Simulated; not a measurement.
# H4Ti2Fe2, a composed functional: a self-consistent calculation at fixed positions

Program: an electronic-structure code (development build), plane waves with its own PAW datasets. The cell matches entry 1525207 of the Crystallography Open Database, at 0.968 times its volume per atom.

## Input

Lengths are in Å, energies in eV and positions fractional. Keys for the starting density, mixing and convergence are left out.

```yaml
crystal:
  lattice:
    - [4.65743651, 0.0, 0.0]
    - [-0.57029855, 4.61142602, 0.0]
    - [0.0, 0.0, 2.80455236]
  atoms:
    - { symbol: H, position: [0.0, 0.0, 0.0] }
    - { symbol: Ti, position: [0.274, 0.231, 0.5] }
    - { symbol: Ti, position: [0.726, 0.769, 0.5] }
    - { symbol: H, position: [0.5, 0.0, 0.0] }
    - { symbol: H, position: [0.0, 0.5, 0.5] }
    - { symbol: H, position: [0.5, 0.5, 0.0] }
    - { symbol: Fe, position: [0.2, 0.736, 0.0] }
    - { symbol: Fe, position: [0.8, 0.264, 0.0] }
kpoints:
  mp_grid: { grid: [4, 4, 6], shift: [0.5, 0.0, 0.5] }
magnetization:
  spin_polarized: false
scf:
  occupations: { method: fermi_dirac, width: 0.031 }
  lower_state_search: "off"
hamiltonian:
  pseudopotentials: { kind: paw }
  xc: { exchange: rpw86, correlation: pbe }
basis:
  ecutwfc: 420
```

## Result

- Free energy: -14118.6025 eV per cell, -1764.8253 eV per atom (its zero depends on the PAW datasets)
- Energy extrapolated to zero smearing: -14118.5927 eV per cell
- Valence electrons: 60
- k-points at the start of the run: 24
- Spin: not polarised

Electrons near each atom are the smooth valence density's integral over a sphere (radii in Å: H 0.66, Ti 1.40, Fe 1.40). The spheres may overlap, only waves up to 11 Å⁻¹ are summed, and the values aren't ionic charges.

| Atom | Electrons |
|---|---|
| H 1 | 0.80 |
| Ti 2 | 11.23 |
| Ti 3 | 11.23 |
| H 4 | 0.75 |
| H 5 | 0.72 |
| H 6 | 0.72 |
| Fe 7 | 16.23 |
| Fe 8 | 16.23 |

Long-wave Fourier components of the smooth valence density, as its integral over the cell times exp(-iG·r), in electrons:

| h k l | d, Å | Re | Im |
|---|---|---|---|
| 1 0 0 | 4.622 | 5.68 | 0.00 |
| 0 1 0 | 4.611 | -0.14 | 0.00 |
| 1 -1 0 | 3.486 | -8.49 | 0.00 |
| 1 1 0 | 3.081 | 6.56 | 0.00 |
| 0 0 1 | 2.805 | 9.46 | 0.00 |
| 1 0 1 | 2.398 | 6.82 | 0.00 |
| 1 0 -1 | 2.398 | 6.82 | 0.00 |
| 0 1 1 | 2.396 | -2.08 | 0.00 |
| 0 1 -1 | 2.396 | -2.08 | 0.00 |
| 2 0 0 | 2.311 | -24.4 | 0.00 |
| 0 2 0 | 2.306 | -27.8 | 0.00 |
| 1 -1 1 | 2.185 | -27.1 | 0.00 |
| 1 -1 -1 | 2.185 | -27.1 | 0.00 |
| 2 -1 0 | 2.176 | -13.6 | 0.00 |

This state isn't known to be the ground state.
